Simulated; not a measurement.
# Ni3SiB5Yb2, PBE: a self-consistent calculation at fixed positions

Program: an electronic-structure code (development build), plane waves with its own PAW datasets. The cell is a crystal's, with a point defect. It was generated, and needn't be a real material.

## Input

Lengths are in Å, energies in eV and positions fractional. Keys for the starting density, mixing and convergence are left out.

```yaml
crystal:
  lattice:
    - [3.950162, 4.461379, -0.041076]
    - [4.017325, -4.520916, 0.079898]
    - [-0.017525, 0.048409, -3.587503]
  atoms:
    - { symbol: Ni, position: [0.237787, 0.228873, 0.004404] }
    - { symbol: Ni, position: [0.764984, 0.763055, 0.006208] }
    - { symbol: Si, position: [0.392513, 0.075318, 0.504491] }
    - { symbol: B, position: [0.61073, 0.921826, 0.510313] }
    - { symbol: B, position: [0.081558, 0.385309, 0.494348] }
    - { symbol: B, position: [0.926249, 0.609136, 0.503337] }
    - { symbol: B, position: [0.373493, 0.373335, 0.495668] }
    - { symbol: B, position: [0.625559, 0.628979, 0.504919] }
    - { symbol: Yb, position: [0.279804, 0.724282, 0.994803] }
    - { symbol: Yb, position: [0.719387, 0.267304, 0.99676] }
    - { symbol: Ni, position: [0.998236, 0.997974, 0.497907] }
kpoints:
  mp_grid: { grid: [3, 3, 5], shift: [0.5, 0.5, 0.0] }
magnetization:
  spin_polarized: false
scf:
  occupations: { method: fermi_dirac }
  lower_state_search: "off"
hamiltonian:
  pseudopotentials: { kind: paw }
  xc: pbe
basis:
  ecutwfc: 420
```

## Result

- Free energy: -46527.4328 eV per cell, -4229.7666 eV per atom (its zero depends on the PAW datasets)
- Energy extrapolated to zero smearing: -46527.2687 eV per cell
- Valence electrons: 121
- k-points at the start of the run: 23
- Spin: not polarised

Electrons near each atom are the smooth valence density's integral over a sphere (radii in Å: Ni 1.38, Si 1.40, B 1.15, Yb 1.40). The spheres may overlap, only waves up to 11 Å⁻¹ are summed, and the values aren't ionic charges.

| Atom | Electrons |
|---|---|
| Ni 1 | 18.27 |
| Ni 2 | 18.03 |
| Si 3 | 4.78 |
| B 4 | 3.29 |
| B 5 | 3.01 |
| B 6 | 2.95 |
| B 7 | 3.26 |
| B 8 | 3.05 |
| Yb 9 | 22.16 |
| Yb 10 | 22.16 |
| Ni 11 | 17.81 |

Long-wave Fourier components of the smooth valence density, as its integral over the cell times exp(-iG·r), in electrons:

| h k l | d, Å | Re | Im |
|---|---|---|---|
| 0 1 0 | 6.003 | 12.1 | -0.08 |
| 1 0 0 | 5.916 | 8.08 | -0.24 |
| 1 -1 0 | 4.490 | 10.6 | -0.22 |
| 1 1 0 | 3.983 | 15.3 | 1.01 |
| 0 0 1 | 3.586 | 40.3 | -0.06 |
| 0 1 -1 | 3.113 | -13.3 | -0.05 |
| 1 0 1 | 3.082 | -15.9 | -0.85 |
| 1 0 -1 | 3.053 | -16.3 | 0.27 |
| 0 1 1 | 3.045 | -13.6 | -0.59 |
| 0 2 0 | 3.002 | -42.6 | -2.38 |
| 2 0 0 | 2.958 | -41.2 | 0.21 |
| 1 -1 1 | 2.840 | -17.6 | -2.49 |
| 1 -2 0 | 2.816 | 28.2 | -0.68 |
| 2 -1 0 | 2.788 | 28.0 | -0.73 |

This state isn't known to be the ground state.
